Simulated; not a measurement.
# Ge3Au3Yb3, PBE +U: a self-consistent calculation at fixed positions

Program: an electronic-structure code (development build), plane waves with its own PAW datasets. The cell is a known structure type with other elements put in, at an estimated volume. It was generated, and needn't be a real material.

## Input

Lengths are in Å, energies in eV and positions fractional. Keys for the starting density, mixing and convergence are left out.

```yaml
crystal:
  lattice:
    - [3.50787413, 6.07581658, 0.0]
    - [-3.50787413, 6.07581658, 0.0]
    - [0.0, 0.0, 4.14294123]
  atoms:
    - { symbol: Ge, position: [0.0, 0.0, 0.0] }
    - { symbol: Au, position: [0.24925, 0.75075, 0.5] }
    - { symbol: Au, position: [0.75075, 0.0, 0.5] }
    - { symbol: Au, position: [0.0, 0.24925, 0.5] }
    - { symbol: Yb, position: [0.58268, 0.41732, 0.0], spin: 1.0 }
    - { symbol: Yb, position: [0.41732, 0.0, 0.0], spin: 1.0 }
    - { symbol: Yb, position: [0.0, 0.58268, 0.0], spin: 1.0 }
    - { symbol: Ge, position: [0.3333, 0.3334, 0.5] }
    - { symbol: Ge, position: [0.6667, 0.6666, 0.5] }
kpoints:
  mp_grid: { grid: [3, 3, 4], shift: [0.0, 0.0, 0.0] }
magnetization:
  spin_polarized: true
scf:
  occupations: { method: fermi_dirac }
  lower_state_search: "off"
hamiltonian:
  pseudopotentials: { kind: paw }
  xc: pbe
  hubbard:
    projectors: all-electron-ortho-atomic
    sites: [{ species: Yb, l: f, u: 5.61, j: 0.47 }]
basis:
  ecutwfc: 420
```

## Result

- Free energy: -93722.0997 eV per cell, -10413.5666 eV per atom (its zero depends on the PAW datasets)
- Energy extrapolated to zero smearing: -93722.0110 eV per cell
- Valence electrons: 171
- k-points at the start of the run: 12
- Spin: collinear, with every site's spin moment under 0.01 μB

Electrons near each atom are the smooth valence density's integral over a sphere (radii in Å: Ge 1.40, Au 1.40, Yb 1.40). The spheres may overlap, only waves up to 11 Å⁻¹ are summed, and the values aren't ionic charges.

| Atom | Electrons |
|---|---|
| Ge 1 | 13.03 |
| Au 2 | 17.98 |
| Au 3 | 17.98 |
| Au 4 | 17.98 |
| Yb 5 | 22.19 |
| Yb 6 | 22.19 |
| Yb 7 | 22.19 |
| Ge 8 | 13.08 |
| Ge 9 | 13.08 |

Long-wave Fourier components of the smooth valence density, as its integral over the cell times exp(-iG·r), in electrons:

| h k l | d, Å | Re | Im |
|---|---|---|---|
| 1 0 0 | 6.076 | 1.00 | 0.00 |
| 1 1 0 | 6.076 | 1.00 | 0.00 |
| 0 1 0 | 6.076 | 0.99 | 0.00 |
| 0 0 1 | 4.143 | 2.83 | 0.00 |
| 2 1 0 | 3.508 | -3.55 | 6.97 |
| 1 2 0 | 3.508 | -3.55 | -6.97 |
| 1 -1 0 | 3.508 | -3.55 | -6.97 |
| 1 0 1 | 3.423 | -5.41 | 0.00 |
| 1 0 -1 | 3.423 | -5.41 | 0.00 |
| 1 1 1 | 3.423 | -5.41 | 0.00 |
| 1 1 -1 | 3.423 | -5.41 | 0.00 |
| 0 1 1 | 3.423 | -5.40 | 0.00 |
| 0 1 -1 | 3.423 | -5.40 | 0.00 |
| 2 0 0 | 3.038 | 21.5 | 0.00 |

This state isn't known to be the ground state.
